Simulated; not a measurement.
# S8Y4K2Cu2, PBE: a self-consistent calculation at fixed positions

Program: an electronic-structure code (development build), plane waves with its own PAW datasets. The cell matches entry 1533259 of the Crystallography Open Database, at 1.032 times its volume per atom.

## Input

Lengths are in Å, energies in eV and positions fractional. Keys for the starting density, mixing and convergence are left out.

```yaml
crystal:
  lattice:
    - [1.99436232, 6.74218244, 0.0]
    - [1.99436232, -6.74218244, 0.0]
    - [0.0, 0.0, -13.81073805]
  atoms:
    - { symbol: S, position: [0.26425, 0.73575, 0.38935] }
    - { symbol: S, position: [0.73575, 0.26425, 0.88935] }
    - { symbol: S, position: [0.73575, 0.26425, 0.61065] }
    - { symbol: S, position: [0.26425, 0.73575, 0.11065] }
    - { symbol: "Y", position: [0.36578, 0.63422, 0.93685] }
    - { symbol: "Y", position: [0.63422, 0.36578, 0.43685] }
    - { symbol: "Y", position: [0.63422, 0.36578, 0.06315] }
    - { symbol: "Y", position: [0.36578, 0.63422, 0.56315] }
    - { symbol: S, position: [0.0, 0.0, 0.0] }
    - { symbol: S, position: [0.0, 0.0, 0.5] }
    - { symbol: K, position: [0.11015, 0.88985, 0.75] }
    - { symbol: K, position: [0.88985, 0.11015, 0.25] }
    - { symbol: S, position: [0.43252, 0.56748, 0.75] }
    - { symbol: S, position: [0.56748, 0.43252, 0.25] }
    - { symbol: Cu, position: [0.83744, 0.16256, 0.75] }
    - { symbol: Cu, position: [0.16256, 0.83744, 0.25] }
kpoints:
  mp_grid: { grid: [5, 5, 2], shift: [0.5, 0.5, 0.0] }
magnetization:
  spin_polarized: true
scf:
  occupations: { method: fermi_dirac }
hamiltonian:
  pseudopotentials: { kind: paw }
  xc: pbe
basis:
  ecutwfc: 420
```

## Result

- Free energy: -38964.0741 eV per cell, -2435.2546 eV per atom (its zero depends on the PAW datasets)
- Energy extrapolated to zero smearing: -38964.0730 eV per cell
- Valence electrons: 148
- k-points at the start of the run: 18
- Spin: collinear, with every site's spin moment under 0.01 μB

Electrons near each atom are the smooth valence density's integral over a sphere (radii in Å: S 1.32, Y 1.40, K 1.40, Cu 1.40). The spheres may overlap, only waves up to 11 Å⁻¹ are summed, and the values aren't ionic charges.

| Atom | Electrons |
|---|---|
| S 1 | 5.44 |
| S 2 | 5.44 |
| S 3 | 5.44 |
| S 4 | 5.44 |
| Y 5 | 8.81 |
| Y 6 | 8.81 |
| Y 7 | 8.81 |
| Y 8 | 8.81 |
| S 9 | 5.36 |
| S 10 | 5.36 |
| K 11 | 7.85 |
| K 12 | 7.85 |
| S 13 | 5.44 |
| S 14 | 5.44 |
| Cu 15 | 18.65 |
| Cu 16 | 18.65 |

Long-wave Fourier components of the smooth valence density, as its integral over the cell times exp(-iG·r), in electrons:

| h k l | d, Å | Re | Im |
|---|---|---|---|
| 0 0 2 | 6.905 | -22.0 | 0.00 |
| 1 -1 0 | 6.742 | -20.8 | 0.00 |
| 1 -1 1 | 6.059 | -35.2 | 0.00 |
| 1 -1 -1 | 6.059 | 35.2 | 0.00 |
| 1 -1 2 | 4.824 | 10.1 | 0.00 |
| 1 -1 -2 | 4.824 | 10.1 | 0.00 |
| 0 1 0 | 3.825 | 7.96 | 0.00 |
| 1 0 0 | 3.825 | 7.96 | 0.00 |
| 1 -1 3 | 3.802 | 0.12 | 0.00 |
| 1 -1 -3 | 3.802 | -0.12 | 0.00 |
| 0 1 1 | 3.686 | 18.1 | 0.00 |
| 0 1 -1 | 3.686 | -18.1 | 0.00 |
| 1 0 1 | 3.686 | -18.1 | 0.00 |
| 1 0 -1 | 3.686 | 18.1 | 0.00 |

This state isn't known to be the ground state.
